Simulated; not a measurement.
# Fe2Pt6Cl2, r2SCAN +U: a self-consistent calculation at fixed positions

Program: an electronic-structure code (development build), plane waves with its own PAW datasets. The cell is a known structure type with other elements put in, at an estimated volume. It was generated, and needn't be a real material.

## Input

Lengths are in Å, energies in eV and positions fractional. Keys for the starting density, mixing and convergence are left out.

```yaml
crystal:
  lattice:
    - [5.782459, 0.0, 0.0]
    - [2.89123, -5.012115, 0.0]
    - [1.93335, 0.0, -6.261107]
  atoms:
    - { symbol: Fe, position: [0.333, 0.334, 0.0] }
    - { symbol: Fe, position: [0.667, 0.666, 0.0] }
    - { symbol: Pt, position: [0.751, 0.0, 0.753] }
    - { symbol: Pt, position: [0.249, 0.0, 0.247] }
    - { symbol: Cl, position: [0.057, 0.0, 0.829] }
    - { symbol: Cl, position: [0.943, 0.0, 0.171] }
    - { symbol: Pt, position: [0.414, 0.668, 0.752] }
    - { symbol: Pt, position: [0.918, 0.668, 0.248] }
    - { symbol: Pt, position: [0.586, 0.332, 0.248] }
    - { symbol: Pt, position: [0.082, 0.332, 0.752] }
kpoints:
  mp_grid: { grid: [4, 4, 3], shift: [0.0, 0.0, 0.5] }
magnetization:
  spin_polarized: false
scf:
  occupations: { method: methfessel_paxton, width: 0.0396 }
  lower_state_search: "off"
hamiltonian:
  pseudopotentials: { kind: paw }
  xc: r2scan
  hubbard:
    projectors: all-electron-ortho-atomic
    sites: [{ species: Fe, l: d, u_eff: 1.94 }]
basis:
  ecutwfc: 500
```

## Result

- Free energy: -86339.4748 eV per cell, -8633.9475 eV per atom (its zero depends on the PAW datasets)
- Energy extrapolated to zero smearing: -86339.4743 eV per cell
- Valence electrons: 154
- k-points at the start of the run: 17
- Spin: not polarised

Electrons near each atom are the smooth valence density's integral over a sphere (radii in Å: Fe 1.40, Pt 1.40, Cl 1.28). The spheres may overlap, only waves up to 11 Å⁻¹ are summed, and the values aren't ionic charges.

| Atom | Electrons |
|---|---|
| Fe 1 | 15.97 |
| Fe 2 | 15.97 |
| Pt 3 | 17.33 |
| Pt 4 | 17.33 |
| Cl 5 | 7.96 |
| Cl 6 | 7.96 |
| Pt 7 | 17.31 |
| Pt 8 | 17.31 |
| Pt 9 | 17.31 |
| Pt 10 | 17.31 |

Eigenvalues of the Hubbard occupation matrices (for one spin):

- Fe 1 3d: 0.35 0.35 0.90 0.91 0.91
- Fe 2 3d: 0.35 0.35 0.90 0.91 0.91

Long-wave Fourier components of the smooth valence density, as its integral over the cell times exp(-iG·r), in electrons:

| h k l | d, Å | Re | Im |
|---|---|---|---|
| 0 0 1 | 6.261 | 36.4 | 0.00 |
| 0 1 0 | 5.012 | -3.12 | 0.00 |
| 1 0 0 | 4.839 | -3.58 | 0.00 |
| 1 1 0 | 4.839 | -3.58 | 0.00 |
| 1 0 1 | 4.421 | -5.89 | 0.00 |
| 1 1 1 | 4.421 | -5.89 | 0.00 |
| 0 1 1 | 3.913 | -8.67 | 0.00 |
| 0 1 -1 | 3.913 | -8.67 | 0.00 |
| 1 0 -1 | 3.424 | -11.4 | 0.00 |
| 1 1 -1 | 3.424 | -11.4 | 0.00 |
| 0 0 2 | 3.131 | -47.8 | 0.00 |
| 1 0 2 | 3.006 | -13.7 | 0.00 |
| 1 1 2 | 3.006 | -13.7 | 0.00 |
| 1 2 0 | 2.859 | 27.8 | 0.00 |

This state isn't known to be the ground state.
